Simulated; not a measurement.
# S4CdAl2, PBE: a self-consistent calculation at fixed positions

Program: an electronic-structure code (development build), plane waves with its own PAW datasets. The cell is a slab in vacuum. It was generated, and needn't be a real material.

## Input

Lengths are in Å, energies in eV and positions fractional. Keys for the starting density, mixing and convergence are left out.

```yaml
crystal:
  lattice:
    - [5.431024, 0.0, 0.0]
    - [0.007204, -5.426505, 0.0]
    - [0.0, 0.0, 16.44092]
  atoms:
    - { symbol: S, position: [0.469516, 0.513365, 0.013604] }
    - { symbol: S, position: [0.444001, 0.946328, 0.208296] }
    - { symbol: S, position: [0.936564, 0.993031, 0.04547] }
    - { symbol: S, position: [0.991393, 0.458744, 0.197789] }
    - { symbol: Cd, position: [0.674783, 0.660309, 0.115899] }
    - { symbol: Al, position: [0.737399, 0.171323, 0.263025] }
    - { symbol: Al, position: [0.200903, 0.16979, 0.106458] }
kpoints:
  mp_grid: { grid: [4, 4, 1], shift: [0.0, 0.0, 0.0] }
magnetization:
  spin_polarized: false
scf:
  occupations: { method: fermi_dirac }
  lower_state_search: "off"
hamiltonian:
  pseudopotentials: { kind: paw }
  xc: pbe
basis:
  ecutwfc: 420
```

## Result

- Free energy: -12938.0627 eV per cell, -1848.2947 eV per atom (its zero depends on the PAW datasets)
- Energy extrapolated to zero smearing: -12937.9708 eV per cell
- Valence electrons: 50
- k-points at the start of the run: 10
- Spin: not polarised

Electrons near each atom are the smooth valence density's integral over a sphere (radii in Å: S 1.32, Cd 1.40, Al 1.40). The spheres may overlap, only waves up to 11 Å⁻¹ are summed, and the values aren't ionic charges.

| Atom | Electrons |
|---|---|
| S 1 | 5.23 |
| S 2 | 5.39 |
| S 3 | 5.38 |
| S 4 | 5.34 |
| Cd 5 | 19.07 |
| Al 6 | 1.95 |
| Al 7 | 2.31 |

Long-wave Fourier components of the smooth valence density, as its integral over the cell times exp(-iG·r), in electrons:

| h k l | d, Å | Re | Im |
|---|---|---|---|
| 0 0 1 | 16.441 | 31.6 | -30.8 |
| 0 0 2 | 8.220 | 1.41 | -30.3 |
| 0 0 3 | 5.480 | -9.95 | -12.9 |
| 1 0 0 | 5.431 | -7.38 | 15.0 |
| 0 1 0 | 5.426 | -7.73 | 12.7 |
| 1 0 1 | 5.157 | 4.43 | 14.6 |
| 1 0 -1 | 5.157 | -15.2 | 6.67 |
| 0 1 1 | 5.153 | 1.16 | 14.3 |
| 0 1 -1 | 5.153 | -14.6 | 6.36 |
| 1 0 2 | 4.531 | 12.1 | 6.83 |
| 1 0 -2 | 4.531 | -14.7 | -3.20 |
| 0 1 2 | 4.529 | 10.7 | 9.66 |
| 0 1 -2 | 4.529 | -15.2 | -4.52 |
| 0 0 4 | 4.110 | -7.18 | -2.17 |

This state isn't known to be the ground state.
